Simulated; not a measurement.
# H4Cl4F6Cr2, r2SCAN: a self-consistent calculation at fixed positions

Program: an electronic-structure code (development build), plane waves with its own PAW datasets. The cell is a known structure type with other elements put in, then strained and with its atoms displaced. It was generated, and needn't be a real material.

## Input

Lengths are in Å, energies in eV and positions fractional. Keys for the starting density, mixing and convergence are left out.

```yaml
crystal:
  lattice:
    - [9.414773, -0.02808, -0.031992]
    - [-0.011834, 3.956101, -0.027636]
    - [-0.023961, -0.049113, 7.202517]
  atoms:
    - { symbol: H, position: [0.104609, 0.226342, 0.043135] }
    - { symbol: H, position: [0.383071, 0.797895, 0.543142] }
    - { symbol: H, position: [0.883418, 0.207553, 0.035661] }
    - { symbol: H, position: [0.609666, 0.770765, 0.54355] }
    - { symbol: Cl, position: [0.257772, 0.241713, 0.192775] }
    - { symbol: Cl, position: [0.2384, 0.783676, 0.708655] }
    - { symbol: Cl, position: [0.757798, 0.246984, 0.201676] }
    - { symbol: Cl, position: [0.74625, 0.779775, 0.684137] }
    - { symbol: F, position: [0.993118, 0.741672, 0.211436] }
    - { symbol: F, position: [0.500333, 0.253014, 0.701985] }
    - { symbol: F, position: [0.012277, 0.297479, 0.500484] }
    - { symbol: F, position: [0.494117, 0.713875, 0.987715] }
    - { symbol: F, position: [0.990744, 0.278786, 0.921363] }
    - { symbol: F, position: [0.509125, 0.726464, 0.412482] }
    - { symbol: Cr, position: [0.994322, 0.325049, 0.26174] }
    - { symbol: Cr, position: [0.499081, 0.669967, 0.757377] }
kpoints:
  mp_grid: { grid: [2, 5, 3], shift: [0.0, 0.0, 0.0] }
magnetization:
  spin_polarized: false
scf:
  occupations: { method: fermi_dirac }
  lower_state_search: "off"
hamiltonian:
  pseudopotentials: { kind: paw }
  xc: r2scan
basis:
  ecutwfc: 500
```

## Result

- Free energy: -16020.0421 eV per cell, -1001.2526 eV per atom (its zero depends on the PAW datasets)
- Energy extrapolated to zero smearing: -16019.7416 eV per cell
- Valence electrons: 102
- k-points at the start of the run: 16
- Spin: not polarised

Electrons near each atom are the smooth valence density's integral over a sphere (radii in Å: H 0.66, Cl 1.28, F 0.96, Cr 1.40). The spheres may overlap, only waves up to 11 Å⁻¹ are summed, and the values aren't ionic charges.

| Atom | Electrons |
|---|---|
| H 1 | 0.52 |
| H 2 | 0.47 |
| H 3 | 0.56 |
| H 4 | 0.60 |
| Cl 5 | 6.11 |
| Cl 6 | 6.10 |
| Cl 7 | 6.21 |
| Cl 8 | 6.20 |
| F 9 | 6.79 |
| F 10 | 6.79 |
| F 11 | 6.71 |
| F 12 | 6.75 |
| F 13 | 6.65 |
| F 14 | 6.63 |
| Cr 15 | 14.52 |
| Cr 16 | 14.71 |

Long-wave Fourier components of the smooth valence density, as its integral over the cell times exp(-iG·r), in electrons:

| h k l | d, Å | Re | Im |
|---|---|---|---|
| 1 0 0 | 9.415 | 0.31 | 0.65 |
| 0 0 1 | 7.202 | -0.66 | 0.11 |
| 1 0 -1 | 5.739 | 1.33 | 30.1 |
| 1 0 1 | 5.702 | 3.64 | -31.7 |
| 2 0 0 | 4.707 | 39.9 | 1.00 |
| 0 1 0 | 3.956 | -12.9 | -0.17 |
| 2 0 -1 | 3.953 | -2.55 | 3.09 |
| 2 0 1 | 3.928 | 1.72 | 3.41 |
| 1 -1 0 | 3.655 | -0.41 | 30.7 |
| 1 1 0 | 3.639 | -0.61 | -31.4 |
| 0 0 2 | 3.601 | -24.0 | -4.63 |
| 0 1 -1 | 3.488 | 17.1 | -3.01 |
| 0 1 1 | 3.447 | -17.2 | -0.93 |
| 1 0 -2 | 3.371 | 0.06 | -0.16 |

This state isn't known to be the ground state.
